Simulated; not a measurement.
# OsO, PBE with spin-orbit coupling: a self-consistent calculation at fixed positions

Program: an electronic-structure code (development build), plane waves with its own PAW datasets. The cell is a known structure type with other elements put in, then strained and with its atoms displaced. It was generated, and needn't be a real material.

## Input

Lengths are in Å, energies in eV and positions fractional. Keys for the starting density, mixing and convergence are left out.

```yaml
crystal:
  lattice:
    - [-0.051001, 2.236409, 2.247551]
    - [2.306451, -0.041165, 2.237716]
    - [2.252604, 2.172728, 0.012681]
  atoms:
    - { symbol: Os, position: [0.010097, 0.993558, 0.006616], spin: 2, spin_axis: [0.71975, 0.69422, 0.00405] }
    - { symbol: O, position: [0.507401, 0.514165, 0.505185] }
kpoints:
  mp_grid: { grid: [7, 7, 7], shift: [0.0, 0.0, 0.5] }
magnetization:
  noncollinear: true
  spin_orbit: true
scf:
  occupations: { method: fermi_dirac }
hamiltonian:
  pseudopotentials: { kind: paw_fr }
  xc: pbe
basis:
  ecutwfc: 420
```

## Result

- Free energy: -11976.4732 eV per cell, -5988.2366 eV per atom (its zero depends on the PAW datasets)
- Energy extrapolated to zero smearing: -11976.4295 eV per cell
- Valence electrons: 22
- k-points at the start of the run: 343
- Spin: spinor wavefunctions, with every site's spin moment under 0.01 μB

Electrons near each atom are the smooth valence density's integral over a sphere (radii in Å: Os 1.40, O 0.95). The spheres may overlap, only waves up to 11 Å⁻¹ are summed, and the values aren't ionic charges.

| Atom | Electrons |
|---|---|
| Os 1 | 14.63 |
| O 2 | 5.64 |

Long-wave Fourier components of the smooth valence density, as its integral over the cell times exp(-iG·r), in electrons:

| h k l | d, Å | Re | Im |
|---|---|---|---|
| 1 0 0 | 2.651 | 3.94 | -0.32 |
| 0 1 0 | 2.635 | 3.91 | 0.68 |
| 1 1 1 | 2.573 | 3.78 | 0.17 |
| 0 0 1 | 2.553 | 3.68 | -0.19 |
| 0 1 1 | 2.303 | 9.94 | -0.42 |
| 1 1 0 | 2.236 | 9.56 | -0.59 |
| 1 0 1 | 2.223 | 9.49 | -0.91 |
| 1 -1 0 | 1.638 | 5.52 | -0.26 |
| 1 2 1 | 1.606 | 5.21 | -0.60 |
| 1 0 -1 | 1.603 | 5.26 | -0.10 |
| 2 1 1 | 1.585 | 5.06 | -0.83 |
| 0 1 -1 | 1.569 | 4.98 | 0.14 |
| 1 1 2 | 1.564 | 4.88 | -0.71 |
| 1 -1 -1 | 1.399 | 0.52 | -0.23 |

This state isn't known to be the ground state.
